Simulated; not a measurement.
# ThBa2Cu2S5, a composed functional: a self-consistent calculation at fixed positions

Program: an electronic-structure code (development build), plane waves with its own PAW datasets. The cell is strained, with displaced atoms. It was generated, and needn't be a real material.

## Input

Lengths are in Å, energies in eV and positions fractional. Keys for the starting density, mixing and convergence are left out.

```yaml
crystal:
  lattice:
    - [-0.022975, 4.054957, 0.063932]
    - [6.622598, -2.065328, -0.087047]
    - [-2.57159, 1.911804, -8.343124]
  atoms:
    - { symbol: Th, position: [0.00095, 0.991311, 0.996961] }
    - { symbol: Ba, position: [0.175685, 0.66116, 0.308432] }
    - { symbol: Ba, position: [0.828685, 0.357919, 0.695532] }
    - { symbol: Cu, position: [0.528952, 0.822647, 0.72117] }
    - { symbol: Cu, position: [0.44017, 0.198289, 0.314249] }
    - { symbol: S, position: [0.160072, 0.983479, 0.679482] }
    - { symbol: S, position: [0.827773, 0.01418, 0.319607] }
    - { symbol: S, position: [0.394794, 0.71569, 0.951914] }
    - { symbol: S, position: [0.628565, 0.291358, 0.06775] }
    - { symbol: S, position: [0.493717, 0.489507, 0.484499] }
kpoints:
  mp_grid: { grid: [3, 2, 1], shift: [0, 0, 0] }
magnetization:
  spin_polarized: false
scf:
  occupations: { method: fermi_dirac, width: 0.0857 }
hamiltonian:
  pseudopotentials: { kind: paw }
  xc: { exchange: pbe, correlation: pbe, exx: { coeff: 0.447 } }
basis:
  ecutwfc: 420
```

## Result

The hybrid ran on the mesh above. Its free energy and density were then corrected to a 5×3×2 mesh, by adding the change that a PBE run showed between the two meshes.

- Free energy: -42926.1969 eV per cell, -4292.6197 eV per atom (its zero depends on the PAW datasets)
- Valence electrons: 100
- k-points at the start of the run: 4
- Spin: not polarised

Electrons near each atom are the smooth valence density's integral over a sphere (radii in Å: Th 1.40, Ba 1.40, Cu 1.40, S 1.32). The spheres may overlap, only waves up to 11 Å⁻¹ are summed, and the values aren't ionic charges.

| Atom | Electrons |
|---|---|
| Th 1 | 8.53 |
| Ba 2 | 7.38 |
| Ba 3 | 7.36 |
| Cu 4 | 18.71 |
| Cu 5 | 18.96 |
| S 6 | 5.48 |
| S 7 | 5.49 |
| S 8 | 5.57 |
| S 9 | 5.48 |
| S 10 | 5.65 |

Long-wave Fourier components of the smooth valence density, as the integral over the cell of the density times exp(-iG·r), in electrons:

| h k l | d, Å | Re | Im |
|---|---|---|---|
| 0 0 1 | 8.393 | -6.28 | 0.18 |
| 0 1 0 | 6.338 | 16.4 | -0.12 |
| 0 1 -1 | 5.935 | 30.6 | 1.76 |
| 0 1 1 | 4.481 | -19.5 | 6.58 |
| 0 0 2 | 4.197 | -23.8 | 6.58 |
| 0 1 -2 | 4.073 | -16.3 | -3.69 |
| 1 0 0 | 3.840 | -26.1 | -2.65 |
| 1 -1 1 | 3.832 | -23.7 | -1.06 |
| 1 -1 0 | 3.736 | -4.28 | -1.17 |
| 1 0 1 | 3.651 | 0.89 | 1.41 |
| 1 0 -1 | 3.351 | 17.1 | 3.03 |
| 0 2 -1 | 3.290 | 28.3 | -1.20 |
| 1 -1 2 | 3.280 | 20.5 | 0.14 |
| 0 2 0 | 3.169 | -15.8 | 4.30 |

This state isn't known to be the ground state.
